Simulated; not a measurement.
# TiFe, PBE: a self-consistent calculation at fixed positions

Program: an electronic-structure code (development build), plane waves with its own PAW datasets. The cell is strained, with displaced atoms. It was generated, and needn't be a real material.

## Input

Lengths are in Å, energies in eV and positions fractional. Keys for the starting density, mixing and convergence are left out.

```yaml
crystal:
  lattice:
    - [2.953149, -0.009594, 0.048507]
    - [-0.009594, 2.983898, 0.007093]
    - [0.048507, 0.007093, 2.976055]
  atoms:
    - { symbol: Ti, position: [0.505432, 0.436682, 0.534852] }
    - { symbol: Fe, position: [0.072427, 0.955139, 0.967229] }
kpoints:
  mp_grid: { grid: [6, 6, 6], shift: [0.0, 0.5, 0.0] }
magnetization:
  spin_polarized: false
scf:
  occupations: { method: fermi_dirac }
  lower_state_search: "off"
hamiltonian:
  pseudopotentials: { kind: paw }
  xc: pbe
basis:
  ecutwfc: 420
```

## Result

- Free energy: -6980.7899 eV per cell, -3490.3949 eV per atom (its zero depends on the PAW datasets)
- Energy extrapolated to zero smearing: -6980.7763 eV per cell
- Valence electrons: 28
- k-points at the start of the run: 108
- Spin: not polarised

Electrons near each atom are the smooth valence density's integral over a sphere (radii in Å: Ti 1.40, Fe 1.40). The spheres may overlap, only waves up to 11 Å⁻¹ are summed, and the values aren't ionic charges.

| Atom | Electrons |
|---|---|
| Ti 1 | 11.31 |
| Fe 2 | 16.09 |

Long-wave Fourier components of the smooth valence density, as its integral over the cell times exp(-iG·r), in electrons:

| h k l | d, Å | Re | Im |
|---|---|---|---|
| 0 1 0 | 2.984 | 4.30 | 0.36 |
| 0 0 1 | 2.975 | 4.10 | 3.96 |
| 1 0 0 | 2.952 | 2.99 | -4.80 |
| 1 0 1 | 2.131 | 13.6 | -3.49 |
| 0 1 1 | 2.112 | 12.8 | 5.04 |
| 1 -1 0 | 2.106 | 11.1 | -8.03 |
| 0 1 -1 | 2.102 | 12.9 | 3.59 |
| 1 1 0 | 2.092 | 13.3 | 0.28 |
| 1 0 -1 | 2.062 | 11.6 | -4.38 |
| 1 -1 1 | 1.735 | 3.03 | -1.23 |
| 1 1 1 | 1.733 | 3.24 | -0.33 |
| 1 -1 -1 | 1.703 | 0.38 | -4.82 |
| 1 1 -1 | 1.690 | 3.27 | -4.60 |
| 0 2 0 | 1.492 | 6.98 | 5.21 |

This state isn't known to be the ground state.
